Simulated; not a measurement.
# N6Al4Zr3, PBE: a self-consistent calculation at fixed positions

Program: an electronic-structure code (development build), plane waves with its own PAW datasets. The cell is disordered. It was generated, and needn't be a real material.

## Input

Lengths are in Å, energies in eV and positions fractional. Keys for the starting density, mixing and convergence are left out.

```yaml
crystal:
  lattice:
    - [6.156209, -0.289495, -0.301274]
    - [0.564833, 4.746775, 1.053595]
    - [1.219805, 0.414722, 6.399934]
  atoms:
    - { symbol: "N", position: [0.547684, 0.317491, 0.731386] }
    - { symbol: Al, position: [0.075387, 0.038654, 0.846491] }
    - { symbol: "N", position: [0.253152, 0.367077, 0.282649] }
    - { symbol: Zr, position: [0.024445, 0.804597, 0.296424] }
    - { symbol: "N", position: [0.825248, 0.440501, 0.195918] }
    - { symbol: Al, position: [0.269643, 0.398765, 0.944427] }
    - { symbol: "N", position: [0.9353, 0.231045, 0.55328] }
    - { symbol: "N", position: [0.615576, 0.679798, 0.281127] }
    - { symbol: Al, position: [0.597487, 0.178159, 0.119161] }
    - { symbol: "N", position: [0.666297, 0.315305, 0.460411] }
    - { symbol: Al, position: [0.458215, 0.803449, 0.990314] }
    - { symbol: Zr, position: [0.85907, 0.576979, 0.793795] }
    - { symbol: Zr, position: [0.406631, 0.91111, 0.54477] }
kpoints:
  mp_grid: { grid: [3, 4, 3], shift: [0.5, 0.5, 0.5] }
magnetization:
  spin_polarized: false
scf:
  occupations: { method: fermi_dirac }
  lower_state_search: "off"
hamiltonian:
  pseudopotentials: { kind: paw }
  xc: pbe
basis:
  ecutwfc: 420
```

## Result

- Free energy: -16994.1547 eV per cell, -1307.2427 eV per atom (its zero depends on the PAW datasets)
- Energy extrapolated to zero smearing: -16994.0351 eV per cell
- Valence electrons: 78
- k-points at the start of the run: 18
- Spin: not polarised

Electrons near each atom are the smooth valence density's integral over a sphere (radii in Å: N 1.02, Al 1.40, Zr 1.40). The spheres may overlap, only waves up to 11 Å⁻¹ are summed, and the values aren't ionic charges.

| Atom | Electrons |
|---|---|
| N 1 | 4.59 |
| Al 2 | 2.39 |
| N 3 | 4.52 |
| Zr 4 | 9.82 |
| N 5 | 4.61 |
| Al 6 | 2.45 |
| N 7 | 4.49 |
| N 8 | 4.62 |
| Al 9 | 2.28 |
| N 10 | 4.55 |
| Al 11 | 2.32 |
| Zr 12 | 10.00 |
| Zr 13 | 9.90 |

Long-wave Fourier components of the smooth valence density, as its integral over the cell times exp(-iG·r), in electrons:

| h k l | d, Å | Re | Im |
|---|---|---|---|
| 0 0 1 | 6.191 | -12.4 | -4.28 |
| 1 0 0 | 6.112 | 1.87 | 7.72 |
| 0 1 0 | 4.677 | -7.55 | 2.64 |
| 1 0 1 | 4.647 | 0.77 | -2.35 |
| 0 1 1 | 4.393 | -2.40 | 0.97 |
| 1 0 -1 | 4.103 | 7.45 | 5.34 |
| 1 1 1 | 3.763 | 0.56 | 1.36 |
| 1 1 0 | 3.752 | -2.06 | -7.73 |
| 1 -1 0 | 3.679 | -6.37 | -15.1 |
| 1 -1 -1 | 3.399 | 3.57 | 5.32 |
| 0 1 -1 | 3.301 | -11.0 | 1.77 |
| 0 0 2 | 3.096 | -11.0 | 3.02 |
| 2 0 0 | 3.056 | 5.97 | 6.13 |
| 0 1 2 | 3.014 | 7.96 | -10.3 |

This state isn't known to be the ground state.
